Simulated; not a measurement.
# Rh2Ge2Nd, PBE: a self-consistent calculation at fixed positions

Program: an electronic-structure code (development build), plane waves with its own PAW datasets. The cell is a known structure type with other elements put in, at an estimated volume. It was generated, and needn't be a real material.

## Input

Lengths are in Å, energies in eV and positions fractional. Keys for the starting density, mixing and convergence are left out.

```yaml
crystal:
  lattice:
    - [0.0, 4.17629467, 0.0]
    - [4.17629467, 0.0, 0.0]
    - [2.08814734, 2.08814734, -5.14603091]
  atoms:
    - { symbol: Rh, position: [0.75, 0.25, 0.5], spin: 0.79 }
    - { symbol: Rh, position: [0.25, 0.75, 0.5], spin: 4.07 }
    - { symbol: Ge, position: [0.3725, 0.3725, 0.255] }
    - { symbol: Ge, position: [0.6275, 0.6275, 0.745] }
    - { symbol: Nd, position: [0.0, 0.0, 0.0], spin: 5.0 }
kpoints:
  mp_grid: { grid: [5, 5, 4], shift: [0.0, 0.0, 0.5] }
magnetization:
  spin_polarized: true
scf:
  occupations: { method: fermi_dirac }
hamiltonian:
  pseudopotentials: { kind: paw }
  xc: pbe
basis:
  ecutwfc: 420
```

## Result

- Free energy: -28731.0618 eV per cell, -5746.2124 eV per atom (its zero depends on the PAW datasets)
- Energy extrapolated to zero smearing: -28730.9858 eV per cell
- Valence electrons: 76
- k-points at the start of the run: 30
- Spin: collinear
- Total spin moment of the cell: about 3.5 μB

Electrons near each atom are the smooth valence density's integral over a sphere (radii in Å: Rh 1.40, Ge 1.40, Nd 1.40). The spheres may overlap, only waves up to 11 Å⁻¹ are summed, and the values aren't ionic charges. The spin moments are the program's own, from other spheres that don't overlap.

| Atom | Electrons | Spin moment, μB |
|---|---|---|
| Rh 1 | 16.51 | 0.01 |
| Rh 2 | 16.51 | 0.01 |
| Ge 3 | 13.44 | 0.00 |
| Ge 4 | 13.44 | 0.00 |
| Nd 5 | 11.57 | 3.31 |

Long-wave Fourier components of the smooth valence density, as its integral over the cell times exp(-iG·r), in electrons:

| h k l | d, Å | Re | Im |
|---|---|---|---|
| 0 0 1 | 5.146 | -19.1 | 0.00 |
| 0 1 1 | 3.870 | -6.68 | 0.00 |
| 1 0 1 | 3.870 | -6.68 | 0.00 |
| 0 1 0 | 3.870 | -6.68 | 0.00 |
| 1 0 0 | 3.870 | -6.68 | 0.00 |
| 1 1 1 | 2.953 | 4.39 | 0.00 |
| 1 -1 0 | 2.953 | 4.39 | 0.00 |
| 0 1 2 | 2.651 | 18.8 | 0.00 |
| 0 1 -1 | 2.651 | 18.8 | 0.00 |
| 1 0 2 | 2.651 | 18.8 | 0.00 |
| 1 0 -1 | 2.651 | 18.8 | 0.00 |
| 0 0 2 | 2.573 | 6.03 | 0.00 |
| 1 -1 1 | 2.561 | 23.1 | 0.00 |
| 1 -1 -1 | 2.561 | 23.1 | 0.00 |

This state isn't known to be the ground state. An open f shell has many self-consistent states, and a run often ends in a higher one.
